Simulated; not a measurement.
# Pd4As4S3Se, PBE: a self-consistent calculation at fixed positions

Program: an electronic-structure code (development build), plane waves with its own PAW datasets. The cell is a crystal's, with a point defect. It was generated, and needn't be a real material.

## Input

Lengths are in Å, energies in eV and positions fractional. Keys for the starting density, mixing and convergence are left out.

```yaml
crystal:
  lattice:
    - [6.172576, -0.016966, 0.023954]
    - [-0.016966, 6.087442, 0.012714]
    - [0.023954, 0.012714, 6.025303]
  atoms:
    - { symbol: Pd, position: [0.998222, 0.010192, 0.010445] }
    - { symbol: Pd, position: [0.577442, 0.978649, 0.51041] }
    - { symbol: Pd, position: [0.480988, 0.488516, 0.0239] }
    - { symbol: Pd, position: [0.049707, 0.473934, 0.516208] }
    - { symbol: As, position: [0.580007, 0.578167, 0.621624] }
    - { symbol: As, position: [0.870379, 0.392545, 0.123267] }
    - { symbol: As, position: [0.0969, 0.908081, 0.414211] }
    - { symbol: As, position: [0.403595, 0.084983, 0.912238] }
    - { symbol: S, position: [0.402147, 0.367519, 0.439864] }
    - { symbol: S, position: [0.077514, 0.59314, 0.892871] }
    - { symbol: Se, position: [0.936179, 0.088697, 0.608352] }
    - { symbol: S, position: [0.633994, 0.879881, 0.069726] }
kpoints:
  mp_grid: { grid: [3, 3, 3], shift: [0.5, 0.5, 0.0] }
magnetization:
  spin_polarized: false
scf:
  occupations: { method: cold, width: 0.1209 }
  lower_state_search: "off"
hamiltonian:
  pseudopotentials: { kind: paw }
  xc: pbe
total_charge: -1
basis:
  ecutwfc: 420
```

## Result

- Free energy: -55478.3564 eV per cell, -4623.1964 eV per atom (its zero depends on the PAW datasets)
- Energy extrapolated to zero smearing: -55478.3514 eV per cell
- Valence electrons: 167
- k-points at the start of the run: 14
- Spin: not polarised

Electrons near each atom are the smooth valence density's integral over a sphere (radii in Å: Pd 1.40, As 1.40, S 1.32, Se 1.40). The spheres may overlap, only waves up to 11 Å⁻¹ are summed, and the values aren't ionic charges.

| Atom | Electrons |
|---|---|
| Pd 1 | 17.47 |
| Pd 2 | 17.35 |
| Pd 3 | 17.33 |
| Pd 4 | 17.48 |
| As 5 | 14.37 |
| As 6 | 14.12 |
| As 7 | 14.80 |
| As 8 | 14.20 |
| S 9 | 5.70 |
| S 10 | 5.43 |
| Se 11 | 16.02 |
| S 12 | 5.53 |

Long-wave Fourier components of the smooth valence density, as its integral over the cell times exp(-iG·r), in electrons:

| h k l | d, Å | Re | Im |
|---|---|---|---|
| 1 0 0 | 6.172 | 8.92 | 5.88 |
| 0 1 0 | 6.087 | 8.92 | -9.31 |
| 0 0 1 | 6.025 | -7.73 | 7.44 |
| 1 -1 0 | 4.346 | 11.3 | 6.17 |
| 1 0 1 | 4.329 | -9.74 | -11.9 |
| 1 1 0 | 4.322 | 13.8 | -8.50 |
| 1 0 -1 | 4.295 | -10.3 | 7.31 |
| 0 1 1 | 4.291 | -4.61 | -4.92 |
| 0 1 -1 | 4.273 | -5.24 | -14.4 |
| 1 -1 1 | 3.529 | 7.28 | -9.73 |
| 1 1 1 | 3.526 | 12.7 | -9.14 |
| 1 -1 -1 | 3.521 | 20.7 | -24.0 |
| 1 1 -1 | 3.498 | 13.7 | -1.33 |
| 2 0 0 | 3.086 | 61.6 | -6.75 |

This state isn't known to be the ground state.
